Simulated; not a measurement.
# Be8Pd4, PBEsol: a self-consistent calculation at fixed positions

Program: an electronic-structure code (development build), plane waves with its own PAW datasets. The cell is a known structure type with other elements put in, then strained and with its atoms displaced. It was generated, and needn't be a real material.

## Input

Lengths are in Å, energies in eV and positions fractional. Keys for the starting density, mixing and convergence are left out.

```yaml
crystal:
  lattice:
    - [4.365581, 0.03185, -0.051321]
    - [-2.155207, 3.691908, -0.040723]
    - [-0.083502, -0.124717, 7.197979]
  atoms:
    - { symbol: Be, position: [0.785797, 0.651244, 0.270619] }
    - { symbol: Be, position: [0.154244, 0.834424, 0.763235] }
    - { symbol: Be, position: [0.291607, 0.180847, 0.266135] }
    - { symbol: Be, position: [0.174193, 0.30597, 0.747637] }
    - { symbol: Be, position: [0.859899, 0.212478, 0.249132] }
    - { symbol: Be, position: [0.69387, 0.848123, 0.72889] }
    - { symbol: Be, position: [0.019459, 0.045855, 0.005809] }
    - { symbol: Be, position: [0.022337, 0.996408, 0.52167] }
    - { symbol: Pd, position: [0.31416, 0.59133, 0.050124] }
    - { symbol: Pd, position: [0.672797, 0.334223, 0.544108] }
    - { symbol: Pd, position: [0.280252, 0.68779, 0.40094] }
    - { symbol: Pd, position: [0.669262, 0.386131, 0.914026] }
kpoints:
  mp_grid: { grid: [5, 5, 3], shift: [0.0, 0.5, 0.5] }
magnetization:
  spin_polarized: false
scf:
  occupations: { method: methfessel_paxton, width: 0.1276 }
  lower_state_search: "off"
hamiltonian:
  pseudopotentials: { kind: paw }
  xc: pbesol
basis:
  ecutwfc: 420
```

## Result

- Free energy: -28351.5429 eV per cell, -2362.6286 eV per atom (its zero depends on the PAW datasets)
- Energy extrapolated to zero smearing: -28351.5414 eV per cell
- Valence electrons: 88
- k-points at the start of the run: 38
- Spin: not polarised

Electrons near each atom are the smooth valence density's integral over a sphere (radii in Å: Be 1.31, Pd 1.40). The spheres may overlap, only waves up to 11 Å⁻¹ are summed, and the values aren't ionic charges.

| Atom | Electrons |
|---|---|
| Be 1 | 2.51 |
| Be 2 | 2.46 |
| Be 3 | 2.63 |
| Be 4 | 2.58 |
| Be 5 | 2.56 |
| Be 6 | 2.40 |
| Be 7 | 2.61 |
| Be 8 | 2.59 |
| Pd 9 | 17.83 |
| Pd 10 | 17.67 |
| Pd 11 | 17.78 |
| Pd 12 | 17.72 |

Long-wave Fourier components of the smooth valence density, as its integral over the cell times exp(-iG·r), in electrons:

| h k l | d, Å | Re | Im |
|---|---|---|---|
| 0 0 1 | 7.193 | 0.10 | -1.57 |
| 1 0 0 | 3.784 | -17.5 | -2.23 |
| 1 -1 0 | 3.738 | -19.9 | -3.92 |
| 0 1 0 | 3.706 | -30.6 | -1.33 |
| 0 0 2 | 3.597 | 28.6 | 9.43 |
| 1 0 -1 | 3.402 | 16.1 | -0.74 |
| 0 1 -1 | 3.342 | -23.0 | 0.00 |
| 1 -1 -1 | 3.320 | -5.72 | 2.39 |
| 1 -1 1 | 3.314 | 26.5 | 9.89 |
| 1 0 1 | 3.298 | -20.4 | -4.04 |
| 0 1 1 | 3.248 | 6.34 | 0.20 |
| 1 0 -2 | 2.658 | -11.3 | 2.49 |
| 0 1 -2 | 2.627 | -11.5 | -0.13 |
| 1 -1 -2 | 2.594 | -14.9 | 4.08 |

This state isn't known to be the ground state.
